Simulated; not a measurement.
# Na2N4P2, a composed functional: a self-consistent calculation at fixed positions

Program: an electronic-structure code (development build), plane waves with its own PAW datasets. The cell is strained, with displaced atoms. It was generated, and needn't be a real material.

## Input

Lengths are in Å, energies in eV and positions fractional. Keys for the starting density, mixing and convergence are left out.

```yaml
crystal:
  lattice:
    - [-2.658896, 2.601408, 3.644291]
    - [2.684486, -2.51181, 3.59867]
    - [2.553951, 2.406865, -3.580431]
  atoms:
    - { symbol: Na, position: [0.513715, 0.542523, 0.061669] }
    - { symbol: Na, position: [0.274484, 0.7643, 0.563514] }
    - { symbol: "N", position: [0.363737, 0.203282, 0.392255] }
    - { symbol: "N", position: [0.773503, 0.177667, 0.184483] }
    - { symbol: "N", position: [0.885193, 0.98423, 0.647889] }
    - { symbol: "N", position: [0.965377, 0.608004, 0.850891] }
    - { symbol: P, position: [0.009868, 0.993556, 0.974674] }
    - { symbol: P, position: [0.766157, 0.29889, 0.50764] }
kpoints:
  mp_grid: { grid: [4, 4, 5], shift: [0.0, 0.0, 0.0] }
magnetization:
  spin_polarized: false
scf:
  occupations: { method: gaussian, width: 0.0478 }
  lower_state_search: "off"
hamiltonian:
  pseudopotentials: { kind: paw }
  xc: { exchange: b88, correlation: pbe }
basis:
  ecutwfc: 420
```

## Result

- Free energy: -6034.4682 eV per cell, -754.3085 eV per atom (its zero depends on the PAW datasets)
- Energy extrapolated to zero smearing: -6034.4682 eV per cell
- Valence electrons: 48
- k-points at the start of the run: 42
- Spin: not polarised

Electrons near each atom are the smooth valence density's integral over a sphere (radii in Å: Na 1.40, N 1.02, P 1.39). The spheres may overlap, only waves up to 11 Å⁻¹ are summed, and the values aren't ionic charges.

| Atom | Electrons |
|---|---|
| Na 1 | 8.40 |
| Na 2 | 8.31 |
| N 3 | 5.10 |
| N 4 | 5.30 |
| N 5 | 5.42 |
| N 6 | 5.47 |
| P 7 | 7.60 |
| P 8 | 7.86 |

Long-wave Fourier components of the smooth valence density, as the integral over the cell of the density times exp(-iG·r), in electrons:

| h k l | d, Å | Re | Im |
|---|---|---|---|
| 0 1 0 | 4.258 | -0.57 | 2.02 |
| 1 0 -1 | 4.227 | -2.39 | -2.34 |
| 1 0 0 | 4.166 | -0.43 | 0.53 |
| 0 1 -1 | 4.069 | 1.95 | -1.13 |
| 1 -1 0 | 3.694 | -0.50 | -0.93 |
| 1 1 -1 | 3.620 | 2.49 | -0.08 |
| 0 0 1 | 3.545 | -1.58 | 0.80 |
| 1 -1 -1 | 2.618 | 7.74 | 3.71 |
| 2 0 -1 | 2.603 | 15.9 | -7.49 |
| 0 2 -1 | 2.569 | 15.3 | -8.52 |
| 1 1 0 | 2.563 | 13.2 | 1.71 |
| 1 1 -2 | 2.504 | 9.91 | 12.8 |
| 1 -1 1 | 2.502 | 9.07 | -1.79 |
| 2 -1 -1 | 2.247 | -1.58 | -14.6 |

This state isn't known to be the ground state.
